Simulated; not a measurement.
# Cl8Tl2PdHg2, PBE: a self-consistent calculation at fixed positions

Program: an electronic-structure code (development build), plane waves with its own PAW datasets. The cell is strained, with displaced atoms. It was generated, and needn't be a real material.

## Input

Lengths are in Å, energies in eV and positions fractional. Keys for the starting density, mixing and convergence are left out.

```yaml
crystal:
  lattice:
    - [6.021938, 3.386846, -0.203519]
    - [6.144131, -3.593128, -0.032833]
    - [3.647437, 0.174875, -9.062636]
  atoms:
    - { symbol: Cl, position: [0.959243, 0.904354, 0.695986] }
    - { symbol: Cl, position: [0.091085, 0.084685, 0.298573] }
    - { symbol: Tl, position: [0.399066, 0.425199, 0.826898] }
    - { symbol: Tl, position: [0.599304, 0.588602, 0.16822] }
    - { symbol: Pd, position: [0.992779, 0.998415, 0.9956] }
    - { symbol: Cl, position: [0.345939, 0.337079, 0.501248] }
    - { symbol: Cl, position: [0.611618, 0.662276, 0.535484] }
    - { symbol: Hg, position: [0.141302, 0.149399, 0.593728] }
    - { symbol: Hg, position: [0.854278, 0.874067, 0.400442] }
    - { symbol: Cl, position: [0.908061, 0.390708, 0.861906] }
    - { symbol: Cl, position: [0.646643, 0.080593, 0.127106] }
    - { symbol: Cl, position: [0.122625, 0.631617, 0.115393] }
    - { symbol: Cl, position: [0.404908, 0.879683, 0.859336] }
kpoints:
  mp_grid: { grid: [3, 3, 2], shift: [0.0, 0.0, 0.5] }
magnetization:
  spin_polarized: false
scf:
  occupations: { method: fermi_dirac }
  lower_state_search: "off"
hamiltonian:
  pseudopotentials: { kind: paw }
  xc: pbe
basis:
  ecutwfc: 420
```

## Result

- Free energy: -66132.5530 eV per cell, -5087.1195 eV per atom (its zero depends on the PAW datasets)
- Energy extrapolated to zero smearing: -66132.5514 eV per cell
- Valence electrons: 140
- k-points at the start of the run: 9
- Spin: not polarised

Electrons near each atom are the smooth valence density's integral over a sphere (radii in Å: Cl 1.28, Tl 1.40, Pd 1.40, Hg 1.40). The spheres may overlap, only waves up to 11 Å⁻¹ are summed, and the values aren't ionic charges.

| Atom | Electrons |
|---|---|
| Cl 1 | 6.16 |
| Cl 2 | 6.12 |
| Tl 3 | 11.09 |
| Tl 4 | 11.07 |
| Pd 5 | 17.35 |
| Cl 6 | 6.30 |
| Cl 7 | 6.12 |
| Hg 8 | 18.60 |
| Hg 9 | 18.34 |
| Cl 10 | 6.14 |
| Cl 11 | 6.32 |
| Cl 12 | 6.19 |
| Cl 13 | 6.16 |

Long-wave Fourier components of the smooth valence density, as its integral over the cell times exp(-iG·r), in electrons:

| h k l | d, Å | Re | Im |
|---|---|---|---|
| 0 0 1 | 8.981 | -1.60 | 2.59 |
| 0 1 0 | 6.057 | 24.6 | 1.46 |
| 1 1 1 | 5.899 | 35.5 | 1.19 |
| 1 0 0 | 5.784 | 23.5 | -1.32 |
| 1 1 0 | 5.593 | 17.1 | -0.09 |
| 1 0 1 | 5.519 | 16.7 | 2.19 |
| 0 1 1 | 5.465 | 9.37 | -0.08 |
| 0 1 -1 | 4.671 | -23.7 | 6.66 |
| 0 0 2 | 4.491 | 15.5 | -1.76 |
| 1 1 2 | 4.459 | -19.1 | 3.08 |
| 1 0 -1 | 4.396 | -24.1 | 2.70 |
| 1 1 -1 | 4.083 | 11.3 | 2.53 |
| 1 0 2 | 4.063 | 6.50 | 1.33 |
| 0 1 2 | 3.937 | 8.69 | 0.86 |

This state isn't known to be the ground state.
